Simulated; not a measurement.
# Rb2Rh2Hf2S6, r2SCAN: a self-consistent calculation at fixed positions

Program: an electronic-structure code (development build), plane waves with its own PAW datasets. The cell is a known structure type with other elements put in, then strained and with its atoms displaced. It was generated, and needn't be a real material.

## Input

Lengths are in Å, energies in eV and positions fractional. Keys for the starting density, mixing and convergence are left out.

```yaml
crystal:
  lattice:
    - [3.817755, -0.001119, -0.00171]
    - [1.910987, -7.197913, -0.006042]
    - [0.004493, -0.007231, -10.038476]
  atoms:
    - { symbol: Rb, position: [0.740718, 0.506038, 0.748501] }
    - { symbol: Rb, position: [0.26518, 0.47939, 0.245766] }
    - { symbol: Rh, position: [0.426206, 0.060171, 0.746502] }
    - { symbol: Rh, position: [0.559565, 0.927519, 0.24508] }
    - { symbol: Hf, position: [0.99779, 0.00172, 0.993841] }
    - { symbol: Hf, position: [0.981403, 0.9972, 0.50104] }
    - { symbol: S, position: [0.096535, 0.854459, 0.750205] }
    - { symbol: S, position: [0.956897, 0.128053, 0.251615] }
    - { symbol: S, position: [0.370516, 0.240493, 0.942436] }
    - { symbol: S, position: [0.626446, 0.755915, 0.45796] }
    - { symbol: S, position: [0.623977, 0.759358, 0.047871] }
    - { symbol: S, position: [0.380154, 0.233911, 0.54665] }
kpoints:
  mp_grid: { grid: [5, 3, 2], shift: [0.0, 0.0, 0.0] }
magnetization:
  spin_polarized: false
scf:
  occupations: { method: gaussian, width: 0.0138 }
  lower_state_search: "off"
hamiltonian:
  pseudopotentials: { kind: paw }
  xc: r2scan
basis:
  ecutwfc: 500
```

## Result

- Free energy: -56302.4401 eV per cell, -4691.8700 eV per atom (its zero depends on the PAW datasets)
- Energy extrapolated to zero smearing: -56302.4392 eV per cell
- Valence electrons: 140
- k-points at the start of the run: 16
- Spin: not polarised

Electrons near each atom are the smooth valence density's integral over a sphere (radii in Å: Rb 1.40, Rh 1.40, Hf 1.40, S 1.32). The spheres may overlap, only waves up to 11 Å⁻¹ are summed, and the values aren't ionic charges.

| Atom | Electrons |
|---|---|
| Rb 1 | 7.49 |
| Rb 2 | 7.48 |
| Rh 3 | 16.44 |
| Rh 4 | 16.34 |
| Hf 5 | 23.79 |
| Hf 6 | 23.83 |
| S 7 | 5.52 |
| S 8 | 5.47 |
| S 9 | 5.46 |
| S 10 | 5.41 |
| S 11 | 5.45 |
| S 12 | 5.46 |

Long-wave Fourier components of the smooth valence density, as its integral over the cell times exp(-iG·r), in electrons:

| h k l | d, Å | Re | Im |
|---|---|---|---|
| 0 0 1 | 10.039 | 0.03 | 1.62 |
| 0 1 0 | 7.197 | 69.0 | 0.97 |
| 0 1 1 | 5.853 | 9.20 | 0.88 |
| 0 1 -1 | 5.845 | -9.51 | -1.43 |
| 0 0 2 | 5.019 | 8.26 | -0.24 |
| 0 1 2 | 4.120 | 24.7 | 0.29 |
| 0 1 -2 | 4.114 | 23.0 | -0.50 |
| 1 1 0 | 3.691 | 9.63 | -0.27 |
| 1 0 0 | 3.690 | 11.6 | 0.51 |
| 0 2 0 | 3.599 | 50.0 | 1.87 |
| 1 1 1 | 3.465 | 4.70 | -1.16 |
| 1 0 1 | 3.464 | 5.53 | -1.20 |
| 1 1 -1 | 3.463 | -4.61 | -3.52 |
| 1 0 -1 | 3.463 | -5.25 | -2.89 |

This state isn't known to be the ground state.
